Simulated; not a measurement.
# TbPd3, PBE: a self-consistent calculation at fixed positions

Program: an electronic-structure code (development build), plane waves with its own PAW datasets. The cell matches entry 1537929 of the Crystallography Open Database, at 1.048 times its volume per atom.

## Input

Lengths are in Å, energies in eV and positions fractional. Keys for the starting density, mixing and convergence are left out.

```yaml
crystal:
  lattice:
    - [4.13811401, 0.0, 0.0]
    - [0.0, 4.13811401, 0.0]
    - [0.0, 0.0, 4.13811401]
  atoms:
    - { symbol: Tb, position: [0.0, 0.0, 0.0], spin: 6.0 }
    - { symbol: Pd, position: [0.0, 0.5, 0.5], spin: 1.0 }
    - { symbol: Pd, position: [0.5, 0.0, 0.5], spin: 1.0 }
    - { symbol: Pd, position: [0.5, 0.5, 0.0], spin: 1.0 }
kpoints:
  mp_grid: { grid: [4, 4, 4], shift: [0.0, 0.0, 0.0] }
magnetization:
  spin_polarized: true
scf:
  occupations: { method: fermi_dirac }
hamiltonian:
  pseudopotentials: { kind: paw }
  xc: pbe
basis:
  ecutwfc: 420
```

## Result

- Free energy: -30865.6754 eV per cell, -7716.4189 eV per atom (its zero depends on the PAW datasets)
- Energy extrapolated to zero smearing: -30865.5799 eV per cell
- Valence electrons: 73
- k-points at the start of the run: 36 (the crystal's symmetry wasn't imposed)
- Spin: collinear
- Total spin moment of the cell: about 6.0 μB

Electrons near each atom are the smooth valence density's integral over a sphere (radii in Å: Tb 1.40, Pd 1.40). The spheres may overlap, only waves up to 11 Å⁻¹ are summed, and the values aren't ionic charges. The spin moments are the program's own, from other spheres that don't overlap.

| Atom | Electrons | Spin moment, μB |
|---|---|---|
| Tb 1 | 16.85 | 5.93 |
| Pd 2 | 17.30 | 0.02 |
| Pd 3 | 17.30 | 0.02 |
| Pd 4 | 17.30 | 0.02 |

Long-wave Fourier components of the smooth valence density, as its integral over the cell times exp(-iG·r), in electrons:

| h k l | d, Å | Re | Im |
|---|---|---|---|
| 0 0 1 | 4.138 | -0.10 | 0.00 |
| 0 1 0 | 4.138 | -0.10 | 0.00 |
| 1 0 0 | 4.138 | -0.10 | 0.00 |
| 0 1 1 | 2.926 | -0.15 | 0.00 |
| 0 1 -1 | 2.926 | -0.15 | 0.00 |
| 1 0 1 | 2.926 | -0.15 | 0.00 |
| 1 0 -1 | 2.926 | -0.15 | 0.00 |
| 1 1 0 | 2.926 | -0.15 | 0.00 |
| 1 -1 0 | 2.926 | -0.15 | 0.00 |
| 1 1 1 | 2.389 | 37.4 | 0.00 |
| 1 1 -1 | 2.389 | 37.4 | 0.00 |
| 1 -1 1 | 2.389 | 37.4 | 0.00 |
| 1 -1 -1 | 2.389 | 37.4 | 0.00 |
| 0 0 2 | 2.069 | 31.3 | 0.00 |

This state isn't known to be the ground state. An open f shell has many self-consistent states, and a run often ends in a higher one.
